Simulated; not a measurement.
# Sm2Cr2O8Gd, a composed functional: a self-consistent calculation at fixed positions

Program: an electronic-structure code (development build), plane waves with its own PAW datasets. The cell is a crystal's, with a point defect. It was generated, and needn't be a real material.

## Input

Lengths are in Å, energies in eV and positions fractional. Keys for the starting density, mixing and convergence are left out.

```yaml
crystal:
  lattice:
    - [-3.975663, 4.067834, 3.31979]
    - [4.011697, -4.049081, 3.339503]
    - [3.991873, 4.065291, -3.298396]
  atoms:
    - { symbol: Sm, position: [0.01657, 0.995195, 0.001814] }
    - { symbol: Sm, position: [0.7499, 0.267323, 0.491202] }
    - { symbol: Cr, position: [0.515621, 0.510362, 0.00904] }
    - { symbol: Cr, position: [0.241734, 0.732156, 0.485671] }
    - { symbol: O, position: [0.523064, 0.337149, 0.187432] }
    - { symbol: O, position: [0.091321, 0.417189, 0.327229] }
    - { symbol: O, position: [0.130605, 0.340296, 0.807165] }
    - { symbol: O, position: [0.085144, 0.762706, 0.688429] }
    - { symbol: O, position: [0.254158, 0.923721, 0.337828] }
    - { symbol: O, position: [0.673507, 0.489723, 0.809062] }
    - { symbol: O, position: [0.621386, 0.9372, 0.663706] }
    - { symbol: O, position: [0.68042, 0.866115, 0.203768] }
    - { symbol: Gd, position: [0.611773, 0.149836, 0.935488] }
kpoints:
  mp_grid: { grid: [4, 4, 3], shift: [0.5, 0.0, 0.0] }
magnetization:
  spin_polarized: false
scf:
  occupations: { method: fermi_dirac, width: 0.0693 }
  lower_state_search: "off"
hamiltonian:
  pseudopotentials: { kind: paw }
  xc: { exchange: b88, correlation: vwn5 }
basis:
  ecutwfc: 420
```

## Result

- Free energy: -37552.2571 eV per cell, -2888.6352 eV per atom (its zero depends on the PAW datasets)
- Energy extrapolated to zero smearing: -37552.0265 eV per cell
- Valence electrons: 126
- k-points at the start of the run: 24
- Spin: not polarised

Electrons near each atom are the smooth valence density's integral over a sphere (radii in Å: Sm 1.40, Cr 1.40, O 0.95, Gd 1.40). The spheres may overlap, only waves up to 11 Å⁻¹ are summed, and the values aren't ionic charges.

| Atom | Electrons |
|---|---|
| Sm 1 | 13.53 |
| Sm 2 | 13.57 |
| Cr 3 | 14.06 |
| Cr 4 | 14.96 |
| O 5 | 5.73 |
| O 6 | 5.74 |
| O 7 | 5.50 |
| O 8 | 5.62 |
| O 9 | 5.63 |
| O 10 | 5.65 |
| O 11 | 5.72 |
| O 12 | 5.58 |
| Gd 13 | 16.26 |

Long-wave Fourier components of the smooth valence density, as its integral over the cell times exp(-iG·r), in electrons:

| h k l | d, Å | Re | Im |
|---|---|---|---|
| 0 0 1 | 5.716 | 10.9 | 3.57 |
| 1 -1 0 | 5.693 | -16.4 | -5.85 |
| 1 0 0 | 5.166 | -11.2 | 8.94 |
| 0 1 0 | 5.146 | 4.42 | -9.29 |
| 0 1 -1 | 5.139 | 2.57 | -14.6 |
| 1 0 -1 | 5.093 | -7.13 | 11.5 |
| 1 -1 1 | 4.066 | 40.0 | -9.47 |
| 1 -1 -1 | 4.002 | 36.8 | -0.51 |
| 1 1 -1 | 3.329 | 6.08 | 8.67 |
| 1 0 1 | 3.201 | -18.2 | 13.3 |
| 2 -1 0 | 3.180 | 2.61 | 5.02 |
| 0 1 1 | 3.180 | 3.76 | -12.8 |
| 1 -2 1 | 3.180 | -9.36 | -22.8 |
| 0 1 -2 | 3.175 | -7.96 | -2.49 |

This state isn't known to be the ground state.
